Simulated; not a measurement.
# InI6K2, r2SCAN: a self-consistent calculation at fixed positions

Program: an electronic-structure code (development build), plane waves with its own PAW datasets. The cell is a crystal's, with a point defect. It was generated, and needn't be a real material.

## Input

Lengths are in Å, energies in eV and positions fractional. Keys for the starting density, mixing and convergence are left out.

```yaml
crystal:
  lattice:
    - [0.081843, 5.75844, 5.668956]
    - [5.890577, -0.021914, 5.772712]
    - [5.87316, 5.84478, -0.004497]
  atoms:
    - { symbol: In, position: [0.990187, 0.011318, 0.996238] }
    - { symbol: I, position: [0.25561, 0.27884, 0.224583] }
    - { symbol: K, position: [0.754393, 0.749034, 0.796427] }
    - { symbol: I, position: [0.744243, 0.23386, 0.247229] }
    - { symbol: I, position: [0.208944, 0.772149, 0.241537] }
    - { symbol: K, position: [0.198052, 0.75156, 0.773674] }
    - { symbol: I, position: [0.762388, 0.264961, 0.744652] }
    - { symbol: I, position: [0.172947, 0.276341, 0.785661] }
    - { symbol: I, position: [0.729866, 0.755138, 0.253811] }
kpoints:
  mp_grid: { grid: [3, 3, 3], shift: [0.5, 0.0, 0.5] }
magnetization:
  spin_polarized: false
scf:
  occupations: { method: fermi_dirac, width: 0.0315 }
  lower_state_search: "off"
hamiltonian:
  pseudopotentials: { kind: paw }
  xc: r2scan
basis:
  ecutwfc: 500
```

## Result

- Free energy: -53869.8329 eV per cell, -5985.5370 eV per atom (its zero depends on the PAW datasets)
- Energy extrapolated to zero smearing: -53869.8158 eV per cell
- Valence electrons: 133
- k-points at the start of the run: 14
- Spin: not polarised

Electrons near each atom are the smooth valence density's integral over a sphere (radii in Å: In 1.40, I 1.40, K 1.40). The spheres may overlap, only waves up to 11 Å⁻¹ are summed, and the values aren't ionic charges.

| Atom | Electrons |
|---|---|
| In 1 | 11.54 |
| I 2 | 14.98 |
| K 3 | 7.77 |
| I 4 | 15.10 |
| I 5 | 15.11 |
| K 6 | 7.80 |
| I 7 | 15.09 |
| I 8 | 15.18 |
| I 9 | 15.08 |

Long-wave Fourier components of the smooth valence density, as its integral over the cell times exp(-iG·r), in electrons:

| h k l | d, Å | Re | Im |
|---|---|---|---|
| 0 1 0 | 6.743 | 8.75 | -15.8 |
| 0 0 1 | 6.715 | 20.6 | -15.8 |
| 1 1 1 | 6.707 | 15.9 | 0.73 |
| 1 0 0 | 6.582 | 22.9 | 3.20 |
| 0 1 1 | 5.840 | 24.9 | -7.14 |
| 1 0 1 | 5.811 | 11.1 | 4.87 |
| 1 1 0 | 5.722 | 10.8 | 0.79 |
| 1 1 2 | 4.143 | 8.51 | -6.73 |
| 1 2 1 | 4.123 | 8.67 | -11.6 |
| 0 1 -1 | 4.116 | -4.61 | 2.14 |
| 1 -1 0 | 4.096 | 7.70 | 6.12 |
| 1 0 -1 | 4.052 | 12.2 | -12.5 |
| 2 1 1 | 4.039 | -1.03 | -9.05 |
| 1 2 2 | 3.535 | 7.51 | -1.34 |

This state isn't known to be the ground state.
